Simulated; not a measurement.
# B4In2Zn, a composed functional: a self-consistent calculation at fixed positions

Program: an electronic-structure code (development build), plane waves with its own PAW datasets. The cell is a known structure type with other elements put in, at an estimated volume. It was generated, and needn't be a real material.

## Input

Lengths are in Å, energies in eV and positions fractional. Keys for the starting density, mixing and convergence are left out.

```yaml
crystal:
  lattice:
    - [0.0, 4.687252, 0.0]
    - [4.687252, 0.0, 0.0]
    - [2.343626, 2.343626, -4.686431]
  atoms:
    - { symbol: B, position: [0.35, 0.39, 0.74] }
    - { symbol: B, position: [0.61, 0.09, 0.26] }
    - { symbol: B, position: [0.91, 0.87, 0.74] }
    - { symbol: B, position: [0.13, 0.65, 0.26] }
    - { symbol: In, position: [0.75, 0.25, 0.5] }
    - { symbol: Zn, position: [0.0, 0.0, 0.0] }
    - { symbol: In, position: [0.5, 0.5, 0.0] }
kpoints:
  mp_grid: { grid: [4, 4, 4], shift: [0.0, 0.0, 0.5] }
magnetization:
  spin_polarized: false
scf:
  occupations: { method: fermi_dirac }
  lower_state_search: "off"
hamiltonian:
  pseudopotentials: { kind: paw }
  xc: { exchange: slater, correlation: vwn5 }
basis:
  ecutwfc: 420
```

## Result

- Free energy: -14747.3253 eV per cell, -2106.7608 eV per atom (its zero depends on the PAW datasets)
- Energy extrapolated to zero smearing: -14747.2588 eV per cell
- Valence electrons: 50
- k-points at the start of the run: 12
- Spin: not polarised

Electrons near each atom are the smooth valence density's integral over a sphere (radii in Å: B 1.15, In 1.40, Zn 1.40). The spheres may overlap, only waves up to 11 Å⁻¹ are summed, and the values aren't ionic charges.

| Atom | Electrons |
|---|---|
| B 1 | 2.65 |
| B 2 | 2.65 |
| B 3 | 2.65 |
| B 4 | 2.65 |
| In 5 | 12.10 |
| Zn 6 | 12.05 |
| In 7 | 12.08 |

Long-wave Fourier components of the smooth valence density, as its integral over the cell times exp(-iG·r), in electrons:

| h k l | d, Å | Re | Im |
|---|---|---|---|
| 0 0 1 | 4.686 | 9.63 | 0.00 |
| 0 1 0 | 4.192 | 0.59 | -8.86 |
| 0 1 1 | 4.192 | 0.59 | 8.86 |
| 1 0 0 | 4.192 | 0.59 | 8.86 |
| 1 0 1 | 4.192 | 0.59 | -8.86 |
| 1 1 1 | 3.314 | 8.86 | 0.00 |
| 1 -1 0 | 3.314 | 8.86 | 0.00 |
| 1 1 0 | 2.706 | 21.5 | 4.28 |
| 1 1 2 | 2.706 | 21.5 | -4.28 |
| 1 -1 1 | 2.706 | 21.5 | 4.28 |
| 1 -1 -1 | 2.706 | 21.5 | -4.28 |
| 0 1 2 | 2.600 | 0.95 | -6.93 |
| 0 1 -1 | 2.600 | 0.95 | 6.93 |
| 1 0 2 | 2.600 | 0.95 | 6.93 |

This state isn't known to be the ground state.
